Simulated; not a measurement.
# Mn6Ga2, HSE06: a self-consistent calculation at fixed positions

Program: an electronic-structure code (development build), plane waves with its own PAW datasets. The cell is a known structure type with other elements put in, at an estimated volume. It was generated, and needn't be a real material.

## Input

Lengths are in Å, energies in eV and positions fractional. Keys for the starting density, mixing and convergence are left out.

```yaml
crystal:
  lattice:
    - [4.782409, 0.0, 0.0]
    - [0.0, 4.782409, 0.0]
    - [0.0, 0.0, 4.782409]
  atoms:
    - { symbol: Mn, position: [0.25, 0.0, 0.5] }
    - { symbol: Mn, position: [0.5, 0.75, 0.0] }
    - { symbol: Mn, position: [0.75, 0.0, 0.5] }
    - { symbol: Mn, position: [0.5, 0.25, 0.0] }
    - { symbol: Mn, position: [0.0, 0.5, 0.75] }
    - { symbol: Mn, position: [0.0, 0.5, 0.25] }
    - { symbol: Ga, position: [0.0, 0.0, 0.0] }
    - { symbol: Ga, position: [0.5, 0.5, 0.5] }
kpoints:
  mp_grid: { grid: [2, 2, 2], shift: [0, 0, 0] }
magnetization:
  spin_polarized: false
scf:
  occupations: { method: fermi_dirac }
hamiltonian:
  pseudopotentials: { kind: paw }
  xc: hse06
basis:
  ecutwfc: 420
```

## Result

The hybrid ran on the mesh above. Its free energy and density were then corrected to a 4×4×4 mesh, by adding the change that a PBE run showed between the two meshes.

- Free energy: -30940.6549 eV per cell, -3867.5819 eV per atom (its zero depends on the PAW datasets)
- Valence electrons: 116
- k-points at the start of the run: 4
- Spin: not polarised

Electrons near each atom are the smooth valence density's integral over a sphere (radii in Å: Mn 1.40, Ga 1.40). The spheres may overlap, only waves up to 11 Å⁻¹ are summed, and the values aren't ionic charges.

| Atom | Electrons |
|---|---|
| Mn 1 | 14.63 |
| Mn 2 | 14.63 |
| Mn 3 | 14.63 |
| Mn 4 | 14.63 |
| Mn 5 | 14.63 |
| Mn 6 | 14.63 |
| Ga 7 | 12.33 |
| Ga 8 | 12.33 |

Long-wave Fourier components of the smooth valence density, as the integral over the cell of the density times exp(-iG·r), in electrons:

| h k l | d, Å | Re | Im |
|---|---|---|---|
| 0 1 1 | 3.382 | -2.95 | 0.00 |
| 0 1 -1 | 3.382 | -2.95 | 0.00 |
| 1 0 1 | 3.382 | -2.95 | 0.00 |
| 1 0 -1 | 3.382 | -2.95 | 0.00 |
| 1 1 0 | 3.382 | -2.95 | 0.00 |
| 1 -1 0 | 3.382 | -2.95 | 0.00 |
| 0 0 2 | 2.391 | 33.3 | 0.00 |
| 0 2 0 | 2.391 | 33.3 | 0.00 |
| 2 0 0 | 2.391 | 33.3 | 0.00 |
| 0 1 2 | 2.139 | 31.7 | 0.00 |
| 0 1 -2 | 2.139 | 31.7 | 0.00 |
| 0 2 1 | 2.139 | -31.7 | 0.00 |
| 0 2 -1 | 2.139 | -31.7 | 0.00 |
| 1 0 2 | 2.139 | -31.7 | 0.00 |

This state isn't known to be the ground state. Spin polarisation was switched off, and a magnetic state may lie much lower.
